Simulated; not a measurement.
# N4H8MnCl2, PBE: a self-consistent calculation at fixed positions

Program: an electronic-structure code (development build), plane waves with its own PAW datasets. The cell is strained, with displaced atoms. It was generated, and needn't be a real material.

## Input

Lengths are in Å, energies in eV and positions fractional. Keys for the starting density, mixing and convergence are left out.

```yaml
crystal:
  lattice:
    - [4.586271, 4.146234, 0.109852]
    - [4.516559, -4.067209, -0.053533]
    - [1.123691, -0.074346, -4.098676]
  atoms:
    - { symbol: "N", position: [0.242602, 0.84915, 0.618995] }
    - { symbol: "N", position: [0.169943, 0.758103, 0.353772] }
    - { symbol: "N", position: [0.764733, 0.13876, 0.36357] }
    - { symbol: "N", position: [0.842358, 0.242078, 0.625304] }
    - { symbol: H, position: [0.316748, 0.991605, 0.474853] }
    - { symbol: H, position: [0.023011, 0.644949, 0.56446] }
    - { symbol: H, position: [0.647992, 0.019987, 0.539286] }
    - { symbol: H, position: [0.959293, 0.331267, 0.500915] }
    - { symbol: Mn, position: [0.988319, 0.997549, 0.032863] }
    - { symbol: Cl, position: [0.297839, 0.275399, 0.050237] }
    - { symbol: Cl, position: [0.70771, 0.740319, 0.015292] }
    - { symbol: H, position: [0.351341, 0.767699, 0.68064] }
    - { symbol: H, position: [0.265855, 0.627229, 0.282349] }
    - { symbol: H, position: [0.652773, 0.246065, 0.316436] }
    - { symbol: H, position: [0.718036, 0.364944, 0.71581] }
kpoints:
  mp_grid: { grid: [3, 3, 5], shift: [0.0, 0.0, 0.0] }
magnetization:
  spin_polarized: false
scf:
  occupations: { method: fermi_dirac }
  lower_state_search: "off"
hamiltonian:
  pseudopotentials: { kind: paw }
  xc: pbe
basis:
  ecutwfc: 420
```

## Result

- Free energy: -7720.6990 eV per cell, -514.7133 eV per atom (its zero depends on the PAW datasets)
- Energy extrapolated to zero smearing: -7720.5734 eV per cell
- Valence electrons: 57
- k-points at the start of the run: 23
- Spin: not polarised

Electrons near each atom are the smooth valence density's integral over a sphere (radii in Å: N 1.02, H 0.66, Mn 1.40, Cl 1.28). The spheres may overlap, only waves up to 11 Å⁻¹ are summed, and the values aren't ionic charges.

| Atom | Electrons |
|---|---|
| N 1 | 5.55 |
| N 2 | 5.18 |
| N 3 | 5.36 |
| N 4 | 5.32 |
| H 5 | 0.92 |
| H 6 | 0.61 |
| H 7 | 0.78 |
| H 8 | 1.08 |
| Mn 9 | 14.31 |
| Cl 10 | 6.19 |
| Cl 11 | 6.19 |
| H 12 | 1.39 |
| H 13 | 0.96 |
| H 14 | 1.18 |
| H 15 | 0.82 |

Long-wave Fourier components of the smooth valence density, as its integral over the cell times exp(-iG·r), in electrons:

| h k l | d, Å | Re | Im |
|---|---|---|---|
| 1 0 0 | 6.082 | 15.0 | 0.83 |
| 0 1 0 | 5.920 | 17.9 | 0.33 |
| 1 1 0 | 4.396 | 18.1 | 1.47 |
| 1 -1 0 | 4.104 | 5.22 | 1.46 |
| 0 0 1 | 4.103 | 7.05 | -4.77 |
| 0 1 1 | 3.748 | 6.53 | -1.94 |
| 1 0 1 | 3.665 | 5.07 | -0.66 |
| 1 1 1 | 3.483 | 2.52 | 0.71 |
| 1 0 -1 | 3.188 | 5.94 | 2.80 |
| 0 1 -1 | 3.091 | 5.90 | 2.76 |
| 2 0 0 | 3.041 | -6.62 | 2.27 |
| 1 -1 -1 | 2.962 | 24.7 | 3.94 |
| 0 2 0 | 2.960 | -5.23 | 0.88 |
| 1 -1 1 | 2.845 | 25.2 | -2.73 |

This state isn't known to be the ground state.
